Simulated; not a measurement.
# WN2, a composed functional: a self-consistent calculation at fixed positions

Program: an electronic-structure code (development build), plane waves with its own PAW datasets. The cell is a known structure type with other elements put in, at an estimated volume. It was generated, and needn't be a real material.

## Input

Lengths are in Å, energies in eV and positions fractional. Keys for the starting density, mixing and convergence are left out.

```yaml
crystal:
  lattice:
    - [2.62543158, 0.0, 0.0]
    - [-1.31271579, 2.27369202, 0.0]
    - [0.0, -1.51579201, 5.12393978]
  atoms:
    - { symbol: W, position: [0.0, 0.0, 0.0], spin: 1.0 }
    - { symbol: "N", position: [0.2497, 0.4994, 0.7491] }
    - { symbol: "N", position: [0.419, 0.838, 0.257] }
kpoints:
  mp_grid: { grid: [8, 8, 4], shift: [0, 0, 0] }
magnetization:
  spin_polarized: true
scf:
  occupations: { method: fermi_dirac }
hamiltonian:
  pseudopotentials: { kind: paw }
  xc: { exchange: pbesol, correlation: pbesol, exx: { coeff: 0.378 } }
basis:
  ecutwfc: 420
```

## Result

- Free energy: -11065.9998 eV per cell, -3688.6666 eV per atom (its zero depends on the PAW datasets)
- Energy extrapolated to zero smearing: -11065.9996 eV per cell
- Valence electrons: 24
- k-points at the start of the run: 78
- Spin: collinear
- Total spin moment of the cell: about 2.0 μB

Electrons near each atom are the smooth valence density's integral over a sphere (radii in Å: W 1.40, N 1.02). The spheres may overlap, only waves up to 11 Å⁻¹ are summed, and the values aren't ionic charges. The spin moments are the program's own, from other spheres that don't overlap.

| Atom | Electrons | Spin moment, μB |
|---|---|---|
| W 1 | 14.07 | 0.15 |
| N 2 | 5.00 | 0.67 |
| N 3 | 4.95 | 0.69 |

Long-wave Fourier components of the smooth valence density, as its integral over the cell times exp(-iG·r), in electrons:

| h k l | d, Å | Re | Im |
|---|---|---|---|
| 0 0 1 | 5.124 | 10.7 | 0.01 |
| 0 0 2 | 2.562 | 0.16 | 0.22 |
| 1 0 0 | 2.249 | 2.74 | -3.60 |
| 1 -1 0 | 2.249 | 2.74 | 3.60 |
| 0 1 -1 | 2.249 | 2.74 | 3.60 |
| 1 0 -1 | 2.180 | 3.45 | -2.00 |
| 1 -1 1 | 2.180 | 3.45 | 2.00 |
| 0 1 0 | 2.180 | 3.45 | 2.00 |
| 0 1 -2 | 1.957 | 4.73 | -1.66 |
| 1 0 1 | 1.957 | 4.73 | 1.66 |
| 1 -1 -1 | 1.957 | 4.73 | -1.66 |
| 0 1 1 | 1.828 | 4.59 | -2.62 |
| 1 0 -2 | 1.828 | 4.59 | 2.62 |
| 1 -1 2 | 1.828 | 4.59 | -2.62 |

This state isn't known to be the ground state.
